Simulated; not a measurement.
# Mg4Li4N4, PBE: a self-consistent calculation at fixed positions

Program: an electronic-structure code (development build), plane waves with its own PAW datasets. The cell is a crystal's, with a point defect. It was generated, and needn't be a real material.

## Input

Lengths are in Å, energies in eV and positions fractional. Keys for the starting density, mixing and convergence are left out.

```yaml
crystal:
  lattice:
    - [7.29504, -0.012038, -0.076983]
    - [-0.005897, 3.389811, -0.030551]
    - [-0.053923, -0.043682, 5.35445]
  atoms:
    - { symbol: Mg, position: [0.120809, 0.241773, 0.02857] }
    - { symbol: Mg, position: [0.363332, 0.744875, 0.51333] }
    - { symbol: Mg, position: [0.639382, 0.261778, 0.487103] }
    - { symbol: Mg, position: [0.847639, 0.757626, 0.964154] }
    - { symbol: Li, position: [0.081989, 0.26638, 0.501678] }
    - { symbol: Li, position: [0.425598, 0.730823, 0.016165] }
    - { symbol: Li, position: [0.611703, 0.252876, 0.976365] }
    - { symbol: "N", position: [0.919323, 0.734148, 0.473701] }
    - { symbol: "N", position: [0.389969, 0.242299, 0.270492] }
    - { symbol: "N", position: [0.132088, 0.762907, 0.764977] }
    - { symbol: Li, position: [0.875322, 0.246415, 0.221171] }
    - { symbol: "N", position: [0.620509, 0.74074, 0.716375] }
kpoints:
  mp_grid: { grid: [3, 5, 4], shift: [0.0, 0.5, 0.0] }
magnetization:
  spin_polarized: false
scf:
  occupations: { method: fermi_dirac }
hamiltonian:
  pseudopotentials: { kind: paw }
  xc: pbe
total_charge: -2
basis:
  ecutwfc: 420
```

## Result

- Free energy: -10033.6976 eV per cell, -836.1415 eV per atom (its zero depends on the PAW datasets)
- Energy extrapolated to zero smearing: -10033.6671 eV per cell
- Valence electrons: 74
- k-points at the start of the run: 31
- Spin: not polarised

Electrons near each atom are the smooth valence density's integral over a sphere (radii in Å: Mg 1.40, Li 1.40, N 1.02). The spheres may overlap, only waves up to 11 Å⁻¹ are summed, and the values aren't ionic charges.

| Atom | Electrons |
|---|---|
| Mg 1 | 9.49 |
| Mg 2 | 9.62 |
| Mg 3 | 9.61 |
| Mg 4 | 9.56 |
| Li 5 | 3.52 |
| Li 6 | 3.30 |
| Li 7 | 3.44 |
| N 8 | 4.60 |
| N 9 | 4.87 |
| N 10 | 4.79 |
| Li 11 | 3.89 |
| N 12 | 4.93 |

Long-wave Fourier components of the smooth valence density, as its integral over the cell times exp(-iG·r), in electrons:

| h k l | d, Å | Re | Im |
|---|---|---|---|
| 1 0 0 | 7.294 | 0.19 | 1.54 |
| 0 0 1 | 5.353 | -2.87 | 1.85 |
| 1 0 -1 | 4.359 | 15.6 | -0.57 |
| 1 0 1 | 4.274 | 11.1 | 1.00 |
| 2 0 0 | 3.647 | 0.69 | -1.03 |
| 0 1 0 | 3.389 | -0.60 | 3.48 |
| 1 -1 0 | 3.078 | 2.06 | -1.66 |
| 1 1 0 | 3.070 | -0.13 | 0.35 |
| 2 0 -1 | 3.043 | -10.7 | 0.04 |
| 2 0 1 | 2.985 | 8.09 | -3.46 |
| 0 1 -1 | 2.886 | 16.6 | -1.89 |
| 0 1 1 | 2.842 | -12.9 | -1.88 |
| 1 1 -1 | 2.691 | -14.6 | -3.10 |
| 0 0 2 | 2.676 | 23.1 | 1.16 |

This state isn't known to be the ground state.
